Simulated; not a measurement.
# AuYb, PBEsol: a self-consistent calculation at fixed positions

Program: an electronic-structure code (development build), plane waves with its own PAW datasets. The cell is a known structure type with other elements put in, at an estimated volume. It was generated, and needn't be a real material.

## Input

Lengths are in Å, energies in eV and positions fractional. Keys for the starting density, mixing and convergence are left out.

```yaml
crystal:
  lattice:
    - [3.49579, 0.0, 0.0]
    - [0.0, 3.49579, 0.0]
    - [0.0, 0.0, 3.49579]
  atoms:
    - { symbol: Au, position: [0.0, 0.0, 0.0] }
    - { symbol: Yb, position: [0.5, 0.5, 0.5] }
kpoints:
  mp_grid: { grid: [5, 5, 5], shift: [0.0, 0.0, 0.0] }
magnetization:
  spin_polarized: false
scf:
  occupations: { method: fermi_dirac }
  lower_state_search: "off"
hamiltonian:
  pseudopotentials: { kind: paw }
  xc: pbesol
basis:
  ecutwfc: 420
```

## Result

- Free energy: -26685.2837 eV per cell, -13342.6419 eV per atom (its zero depends on the PAW datasets)
- Energy extrapolated to zero smearing: -26685.2287 eV per cell
- Valence electrons: 43
- k-points at the start of the run: 10
- Spin: not polarised

Electrons near each atom are the smooth valence density's integral over a sphere (radii in Å: Au 1.40, Yb 1.40). The spheres may overlap, only waves up to 11 Å⁻¹ are summed, and the values aren't ionic charges.

| Atom | Electrons |
|---|---|
| Au 1 | 17.92 |
| Yb 2 | 22.13 |

Long-wave Fourier components of the smooth valence density, as its integral over the cell times exp(-iG·r), in electrons:

| h k l | d, Å | Re | Im |
|---|---|---|---|
| 0 0 1 | 3.496 | -4.62 | 0.00 |
| 0 1 0 | 3.496 | -4.62 | 0.00 |
| 1 0 0 | 3.496 | -4.62 | 0.00 |
| 0 1 1 | 2.472 | 24.0 | 0.00 |
| 0 1 -1 | 2.472 | 24.0 | 0.00 |
| 1 0 1 | 2.472 | 24.0 | 0.00 |
| 1 0 -1 | 2.472 | 24.0 | 0.00 |
| 1 1 0 | 2.472 | 24.0 | 0.00 |
| 1 -1 0 | 2.472 | 24.0 | 0.00 |
| 1 1 1 | 2.018 | -4.99 | 0.00 |
| 1 1 -1 | 2.018 | -4.99 | 0.00 |
| 1 -1 1 | 2.018 | -4.99 | 0.00 |
| 1 -1 -1 | 2.018 | -4.99 | 0.00 |
| 0 0 2 | 1.748 | 15.5 | 0.00 |

This state isn't known to be the ground state.
